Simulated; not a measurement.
# Ga2Ca2Mg2N2Ba4H2, LDA: a self-consistent calculation at fixed positions

Program: an electronic-structure code (development build), plane waves with its own PAW datasets. The cell is a stack of two films. It was generated, and needn't be a real material.

## Input

Lengths are in Å, energies in eV and positions fractional. Keys for the starting density, mixing and convergence are left out.

```yaml
crystal:
  lattice:
    - [7.571879, -0.016326, 0.085282]
    - [-0.008379, 3.84554, 0.087049]
    - [0.125058, 0.24872, 11.282871]
  atoms:
    - { symbol: Ga, position: [0.179694, 0.027412, 0.26025] }
    - { symbol: Ga, position: [0.013424, 0.570217, 0.069342] }
    - { symbol: Ca, position: [0.746905, 0.067107, 0.246969] }
    - { symbol: Ca, position: [0.421211, 0.538443, 0.075885] }
    - { symbol: Mg, position: [0.412413, 0.034721, 0.271204] }
    - { symbol: Mg, position: [0.750052, 0.523538, 0.08605] }
    - { symbol: "N", position: [0.705733, 0.956356, 0.457432] }
    - { symbol: "N", position: [0.548754, 0.441386, 0.739444] }
    - { symbol: Ba, position: [0.827874, 0.480864, 0.599209] }
    - { symbol: Ba, position: [0.706775, 0.995088, 0.889065] }
    - { symbol: Ba, position: [0.384152, 0.005372, 0.598021] }
    - { symbol: Ba, position: [0.24539, 0.463609, 0.892509] }
    - { symbol: H, position: [0.161248, 0.458251, 0.440568] }
    - { symbol: H, position: [0.029013, 0.024899, 0.739686] }
kpoints:
  mp_grid: { grid: [3, 5, 2], shift: [0.5, 0.5, 0.5] }
magnetization:
  spin_polarized: false
scf:
  occupations: { method: fermi_dirac }
  lower_state_search: "off"
hamiltonian:
  pseudopotentials: { kind: paw }
  xc: lda
basis:
  ecutwfc: 420
```

## Result

- Free energy: -38649.1448 eV per cell, -2760.6532 eV per atom (its zero depends on the PAW datasets)
- Energy extrapolated to zero smearing: -38648.9701 eV per cell
- Valence electrons: 118
- k-points at the start of the run: 15
- Spin: not polarised

Electrons near each atom are the smooth valence density's integral over a sphere (radii in Å: Ga 1.40, Ca 1.40, Mg 1.40, N 1.02, Ba 1.40, H 0.66). The spheres may overlap, only waves up to 11 Å⁻¹ are summed, and the values aren't ionic charges.

| Atom | Electrons |
|---|---|
| Ga 1 | 12.39 |
| Ga 2 | 12.29 |
| Ca 3 | 8.68 |
| Ca 4 | 8.91 |
| Mg 5 | 10.01 |
| Mg 6 | 9.80 |
| N 7 | 4.50 |
| N 8 | 4.58 |
| Ba 9 | 7.43 |
| Ba 10 | 7.48 |
| Ba 11 | 7.38 |
| Ba 12 | 7.59 |
| H 13 | 0.52 |
| H 14 | 0.56 |

Long-wave Fourier components of the smooth valence density, as its integral over the cell times exp(-iG·r), in electrons:

| h k l | d, Å | Re | Im |
|---|---|---|---|
| 0 0 1 | 11.272 | 19.4 | -19.9 |
| 1 0 0 | 7.570 | -7.35 | 3.82 |
| 1 0 1 | 6.351 | 0.25 | -5.38 |
| 1 0 -1 | 6.220 | 11.9 | 3.88 |
| 0 0 2 | 5.636 | -5.03 | -17.1 |
| 1 0 2 | 4.570 | 13.9 | 5.97 |
| 1 0 -2 | 4.473 | 1.15 | 13.7 |
| 0 1 0 | 3.843 | 0.44 | -1.54 |
| 2 0 0 | 3.785 | -14.5 | 3.13 |
| 0 0 3 | 3.757 | 3.74 | 8.52 |
| 0 1 1 | 3.688 | -24.9 | -10.4 |
| 2 0 1 | 3.613 | 2.92 | 3.06 |
| 0 1 -1 | 3.588 | -24.4 | 21.5 |
| 2 0 -1 | 3.564 | 4.52 | -9.09 |

This state isn't known to be the ground state.
